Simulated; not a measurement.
# NaBeH3, r2SCANh: a self-consistent calculation at fixed positions

Program: an electronic-structure code (development build), plane waves with its own PAW datasets. The cell is strained, with displaced atoms. It was generated, and needn't be a real material.

## Input

Lengths are in Å, energies in eV and positions fractional. Keys for the starting density, mixing and convergence are left out.

```yaml
crystal:
  lattice:
    - [3.249116, 0.049684, -0.037667]
    - [0.049684, 3.321906, -0.044789]
    - [-0.037667, -0.044789, 3.267066]
  atoms:
    - { symbol: Na, position: [0.484815, 0.49029, 0.473215] }
    - { symbol: Be, position: [0.998011, 0.002266, 0.966884] }
    - { symbol: H, position: [0.99432, 0.024655, 0.498548] }
    - { symbol: H, position: [0.452118, 0.995525, 0.002048] }
    - { symbol: H, position: [0.031192, 0.514028, 0.993946] }
kpoints:
  mp_grid: { grid: [4, 4, 4], shift: [0, 0, 0] }
magnetization:
  spin_polarized: false
scf:
  occupations: { method: fermi_dirac }
hamiltonian:
  pseudopotentials: { kind: paw }
  xc: r2scanh
basis:
  ecutwfc: 500
```

## Result

The hybrid ran on the mesh above. Its free energy and density were then corrected to a 6×5×6 mesh, by adding the change that an r2SCAN run showed between the two meshes.

- Free energy: -1630.0978 eV per cell, -326.0196 eV per atom (its zero depends on the PAW datasets)
- Valence electrons: 14
- k-points at the start of the run: 36
- Spin: not polarised

Electrons near each atom are the smooth valence density's integral over a sphere (radii in Å: Na 1.40, Be 1.31, H 0.66). The spheres may overlap, only waves up to 11 Å⁻¹ are summed, and the values aren't ionic charges.

| Atom | Electrons |
|---|---|
| Na 1 | 8.48 |
| Be 2 | 2.23 |
| H 3 | 0.73 |
| H 4 | 0.74 |
| H 5 | 0.72 |

Long-wave Fourier components of the smooth valence density, as its integral over the cell times exp(-iG·r), in electrons:

| h k l | d, Å | Re | Im |
|---|---|---|---|
| 0 1 0 | 3.320 | -5.45 | -0.46 |
| 0 0 1 | 3.265 | -5.36 | -0.98 |
| 1 0 0 | 3.247 | -5.38 | -1.05 |
| 0 1 -1 | 2.360 | 5.46 | -0.49 |
| 1 1 0 | 2.357 | 5.46 | 0.80 |
| 1 0 -1 | 2.329 | 5.43 | -0.89 |
| 0 1 1 | 2.298 | 5.24 | 1.54 |
| 1 -1 0 | 2.288 | 5.39 | 0.16 |
| 1 0 1 | 2.277 | 5.16 | 1.25 |
| 1 1 -1 | 1.944 | -6.63 | 0.05 |
| 1 1 1 | 1.880 | -6.16 | -1.62 |
| 1 -1 1 | 1.876 | -6.32 | -1.23 |
| 1 -1 -1 | 1.871 | -6.36 | 0.46 |
| 0 2 0 | 1.660 | 5.52 | 0.39 |

This state isn't known to be the ground state.
